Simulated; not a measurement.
# Pt2Rh2, a composed functional: a self-consistent calculation at fixed positions

Program: an electronic-structure code (development build), plane waves with its own PAW datasets. The cell is a known structure type with other elements put in, at an estimated volume. It was generated, and needn't be a real material.

## Input

Lengths are in Å, energies in eV and positions fractional. Keys for the starting density, mixing and convergence are left out.

```yaml
crystal:
  lattice:
    - [3.2042315, 0.0, 0.0]
    - [1.60211525, -4.74489606, 0.0]
    - [0.0, 0.0, -4.02065155]
  atoms:
    - { symbol: Pt, position: [0.135, 0.73, 0.75] }
    - { symbol: Pt, position: [0.865, 0.27, 0.25] }
    - { symbol: Rh, position: [0.435, 0.13, 0.75] }
    - { symbol: Rh, position: [0.565, 0.87, 0.25] }
kpoints:
  mp_grid: { grid: [6, 4, 5], shift: [0.0, 0.5, 0.5] }
magnetization:
  spin_polarized: false
scf:
  occupations: { method: fermi_dirac }
  lower_state_search: "off"
hamiltonian:
  pseudopotentials: { kind: paw }
  xc: { exchange: r2scan, correlation: pbesol }
basis:
  ecutwfc: 500
```

## Result

- Free energy: -37944.9580 eV per cell, -9486.2395 eV per atom (its zero depends on the PAW datasets)
- Energy extrapolated to zero smearing: -37944.8686 eV per cell
- Valence electrons: 70
- k-points at the start of the run: 36
- Spin: not polarised

Electrons near each atom are the smooth valence density's integral over a sphere (radii in Å: Pt 1.40, Rh 1.40). The spheres may overlap, only waves up to 11 Å⁻¹ are summed, and the values aren't ionic charges.

| Atom | Electrons |
|---|---|
| Pt 1 | 17.15 |
| Pt 2 | 17.15 |
| Rh 3 | 16.79 |
| Rh 4 | 16.79 |

Long-wave Fourier components of the smooth valence density, as its integral over the cell times exp(-iG·r), in electrons:

| h k l | d, Å | Re | Im |
|---|---|---|---|
| 0 1 0 | 4.745 | 15.4 | 0.00 |
| 0 1 1 | 3.067 | -6.15 | 0.00 |
| 0 1 -1 | 3.067 | 6.15 | 0.00 |
| 1 0 0 | 3.036 | -5.24 | 0.00 |
| 1 1 0 | 3.036 | -5.24 | 0.00 |
| 1 0 1 | 2.423 | 19.7 | 0.00 |
| 1 0 -1 | 2.423 | -19.7 | 0.00 |
| 1 1 1 | 2.423 | -19.7 | 0.00 |
| 1 1 -1 | 2.423 | 19.7 | 0.00 |
| 0 2 0 | 2.372 | -17.1 | 0.00 |
| 1 2 0 | 2.251 | -18.2 | 0.00 |
| 1 -1 0 | 2.251 | -18.2 | 0.00 |
| 0 2 1 | 2.043 | 17.0 | 0.00 |
| 0 2 -1 | 2.043 | -17.0 | 0.00 |

This state isn't known to be the ground state.
